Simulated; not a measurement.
# BeCs2Cl6Na, PBE: a self-consistent calculation at fixed positions

Program: an electronic-structure code (development build), plane waves with its own PAW datasets. The cell is a known structure type with other elements put in, then strained and with its atoms displaced. It was generated, and needn't be a real material.

## Input

Lengths are in Å, energies in eV and positions fractional. Keys for the starting density, mixing and convergence are left out.

```yaml
crystal:
  lattice:
    - [0.101266, 5.228062, 5.005976]
    - [5.153266, 0.06519, 5.042052]
    - [5.218351, 5.329223, 0.000104]
  atoms:
    - { symbol: Be, position: [0.480304, 0.490236, 0.501038] }
    - { symbol: Cs, position: [0.249142, 0.227042, 0.268402] }
    - { symbol: Cs, position: [0.711067, 0.782955, 0.775037] }
    - { symbol: Cl, position: [0.773822, 0.23066, 0.27249] }
    - { symbol: Cl, position: [0.258445, 0.715456, 0.278796] }
    - { symbol: Cl, position: [0.268416, 0.710536, 0.744221] }
    - { symbol: Cl, position: [0.761705, 0.266815, 0.756174] }
    - { symbol: Cl, position: [0.253367, 0.249874, 0.753085] }
    - { symbol: Cl, position: [0.735584, 0.761835, 0.254783] }
    - { symbol: Na, position: [0.024255, 0.022735, 0.942698] }
kpoints:
  mp_grid: { grid: [3, 3, 3], shift: [0.0, 0.0, 0.0] }
magnetization:
  spin_polarized: false
scf:
  occupations: { method: gaussian, width: 0.0117 }
  lower_state_search: "off"
hamiltonian:
  pseudopotentials: { kind: paw }
  xc: pbe
basis:
  ecutwfc: 420
```

## Result

- Free energy: -19410.8482 eV per cell, -1941.0848 eV per atom (its zero depends on the PAW datasets)
- Energy extrapolated to zero smearing: -19410.8468 eV per cell
- Valence electrons: 71
- k-points at the start of the run: 14
- Spin: not polarised

Electrons near each atom are the smooth valence density's integral over a sphere (radii in Å: Be 1.31, Cs 1.40, Cl 1.28, Na 1.40). The spheres may overlap, only waves up to 11 Å⁻¹ are summed, and the values aren't ionic charges.

| Atom | Electrons |
|---|---|
| Be 1 | 1.24 |
| Cs 2 | 6.69 |
| Cs 3 | 6.70 |
| Cl 4 | 6.14 |
| Cl 5 | 6.17 |
| Cl 6 | 6.17 |
| Cl 7 | 6.17 |
| Cl 8 | 6.23 |
| Cl 9 | 6.11 |
| Na 10 | 8.56 |

Long-wave Fourier components of the smooth valence density, as its integral over the cell times exp(-iG·r), in electrons:

| h k l | d, Å | Re | Im |
|---|---|---|---|
| 1 1 1 | 5.989 | 4.84 | 0.21 |
| 0 0 1 | 5.987 | 4.59 | 2.98 |
| 0 1 0 | 5.892 | 6.79 | -1.59 |
| 1 0 0 | 5.836 | 4.86 | -1.60 |
| 1 0 1 | 5.244 | 7.95 | 1.93 |
| 0 1 1 | 5.133 | 8.56 | 0.93 |
| 1 1 0 | 5.024 | 7.73 | -2.64 |
| 1 1 2 | 3.728 | 6.99 | 3.65 |
| 0 1 -1 | 3.641 | 6.17 | -1.84 |
| 2 1 1 | 3.615 | 6.96 | 0.68 |
| 1 -1 0 | 3.611 | 7.15 | 5.66 |
| 1 2 1 | 3.603 | 6.83 | -2.54 |
| 1 0 -1 | 3.577 | 5.79 | -0.73 |
| 1 0 2 | 3.176 | 5.73 | 3.63 |

This state isn't known to be the ground state.
